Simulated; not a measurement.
# Rh3BTm, a composed functional: a self-consistent calculation at fixed positions

Program: an electronic-structure code (development build), plane waves with its own PAW datasets. The cell is a known structure type with other elements put in, at an estimated volume. It was generated, and needn't be a real material.

## Input

Lengths are in Å, energies in eV and positions fractional. Keys for the starting density, mixing and convergence are left out.

```yaml
crystal:
  lattice:
    - [4.09446755, 0.0, 0.0]
    - [0.0, 4.09446755, 0.0]
    - [0.0, 0.0, 4.09446755]
  atoms:
    - { symbol: Rh, position: [0.0, 0.5, 0.5], spin: 1.0 }
    - { symbol: Rh, position: [0.5, 0.0, 0.5], spin: 1.0 }
    - { symbol: Rh, position: [0.5, 0.5, 0.0], spin: 1.0 }
    - { symbol: B, position: [0.5, 0.5, 0.5] }
    - { symbol: Tm, position: [0.0, 0.0, 0.0], spin: 2.0 }
kpoints:
  mp_grid: { grid: [5, 5, 5], shift: [0, 0, 0] }
magnetization:
  spin_polarized: true
scf:
  occupations: { method: gaussian, width: 0.0224 }
  lower_state_search: full
hamiltonian:
  pseudopotentials: { kind: paw }
  xc:
    exchange: hjs_pbesol
    correlation: pbesol
    exx: { coeff: 0.293, omega: 0.246 }
basis:
  ecutwfc: 420
```

## Result

- Free energy: -32073.2177 eV per cell, -6414.6435 eV per atom (its zero depends on the PAW datasets)
- Valence electrons: 77
- Spin: collinear
- Total spin moment of the cell: about 1.1 μB

Electrons near each atom are the smooth valence density's integral over a sphere (radii in Å: Rh 1.40, B 1.15, Tm 1.40). The spheres may overlap, only waves up to 11 Å⁻¹ are summed, and the values aren't ionic charges. The spin moments are the program's own, from other spheres that don't overlap.

| Atom | Electrons | Spin moment, μB |
|---|---|---|
| Rh 1 | 16.66 | -0.36 |
| Rh 2 | 16.66 | -0.35 |
| Rh 3 | 16.66 | -0.36 |
| B 4 | 3.65 | 0.06 |
| Tm 5 | 20.84 | 2.06 |

Long-wave Fourier components of the smooth valence density, as its integral over the cell times exp(-iG·r), in electrons:

| h k l | d, Å | Re | Im |
|---|---|---|---|
| 0 0 1 | 4.095 | 3.08 | 0.00 |
| 0 1 0 | 4.095 | 3.08 | 0.00 |
| 1 0 0 | 4.095 | 3.08 | 0.00 |
| 0 1 1 | 2.895 | 6.04 | 0.00 |
| 0 1 -1 | 2.895 | 6.05 | 0.00 |
| 1 0 1 | 2.895 | 6.05 | 0.00 |
| 1 0 -1 | 2.895 | 6.05 | 0.00 |
| 1 1 0 | 2.895 | 6.04 | 0.00 |
| 1 -1 0 | 2.895 | 6.04 | 0.00 |
| 1 1 1 | 2.364 | 37.5 | 0.00 |
| 1 1 -1 | 2.364 | 37.5 | 0.00 |
| 1 -1 1 | 2.364 | 37.5 | 0.00 |
| 1 -1 -1 | 2.364 | 37.5 | 0.00 |
| 0 0 2 | 2.047 | 32.9 | 0.00 |

This state isn't known to be the ground state. An open f shell has many self-consistent states, and a run often ends in a higher one.
